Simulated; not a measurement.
# O4Ca2Ni, r2SCAN +U: a self-consistent calculation at fixed positions

Program: an electronic-structure code (development build), plane waves with its own PAW datasets. The cell is a known structure type with other elements put in, at an estimated volume. It was generated, and needn't be a real material.

## Input

Lengths are in Å, energies in eV and positions fractional. Keys for the starting density, mixing and convergence are left out.

```yaml
crystal:
  lattice:
    - [0.0, 3.74157776, 0.0]
    - [3.74157776, 0.0, 0.0]
    - [1.87078888, 1.87078888, -6.13567013]
  atoms:
    - { symbol: O, position: [0.0, 0.5, 0.0] }
    - { symbol: O, position: [0.5, 0.0, 0.0] }
    - { symbol: Ca, position: [0.3538, 0.3538, 0.2924] }
    - { symbol: Ca, position: [0.6462, 0.6462, 0.7076] }
    - { symbol: Ni, position: [0.0, 0.0, 0.0] }
    - { symbol: O, position: [0.1625, 0.1625, 0.675] }
    - { symbol: O, position: [0.8375, 0.8375, 0.325] }
kpoints:
  mp_grid: { grid: [5, 5, 3], shift: [0.0, 0.0, 0.0] }
magnetization:
  spin_polarized: true
scf:
  occupations: { method: cold, width: 0.0183 }
hamiltonian:
  pseudopotentials: { kind: paw }
  xc: r2scan
  hubbard:
    projectors: all-electron-ortho-atomic
    sites: [{ species: Ni, l: d, u_eff: 6.99 }]
basis:
  ecutwfc: 500
```

## Result

- Free energy: -11765.2895 eV per cell, -1680.7556 eV per atom (its zero depends on the PAW datasets)
- Energy extrapolated to zero smearing: -11765.2896 eV per cell
- Valence electrons: 62
- k-points at the start of the run: 24
- Spin: collinear
- Total spin moment of the cell: about 0.0 μB

Electrons near each atom are the smooth valence density's integral over a sphere (radii in Å: O 0.95, Ca 1.40, Ni 1.38). The spheres may overlap, only waves up to 11 Å⁻¹ are summed, and the values aren't ionic charges. The spin moments are the program's own, from other spheres that don't overlap.

| Atom | Electrons | Spin moment, μB |
|---|---|---|
| O 1 | 5.70 | -0.38 |
| O 2 | 5.70 | -0.38 |
| Ca 3 | 8.43 | 0.01 |
| Ca 4 | 8.43 | 0.01 |
| Ni 5 | 18.68 | 1.31 |
| O 6 | 5.61 | -0.28 |
| O 7 | 5.61 | -0.28 |

Eigenvalues of the Hubbard occupation matrices (spin up; spin down):

- Ni 5 3d: 0.87 0.87 1.00 1.00 1.00; 0.17 0.18 1.00 1.00 1.00

Long-wave Fourier components of the smooth valence density, as its integral over the cell times exp(-iG·r), in electrons:

| h k l | d, Å | Re | Im |
|---|---|---|---|
| 0 0 1 | 6.136 | 18.3 | 0.00 |
| 0 1 0 | 3.579 | 11.8 | 0.00 |
| 0 1 1 | 3.579 | 11.8 | 0.00 |
| 1 0 0 | 3.579 | 11.8 | 0.00 |
| 1 0 1 | 3.579 | 11.8 | 0.00 |
| 0 0 2 | 3.068 | 7.29 | 0.00 |
| 0 1 2 | 2.761 | 13.9 | 0.00 |
| 0 1 -1 | 2.761 | 13.9 | 0.00 |
| 1 0 2 | 2.761 | 13.9 | 0.00 |
| 1 0 -1 | 2.761 | 13.9 | 0.00 |
| 1 1 1 | 2.646 | 22.6 | 0.00 |
| 1 -1 0 | 2.646 | 22.6 | 0.00 |
| 1 1 0 | 2.429 | -1.59 | 0.00 |
| 1 1 2 | 2.429 | -1.59 | 0.00 |

This state isn't known to be the ground state.
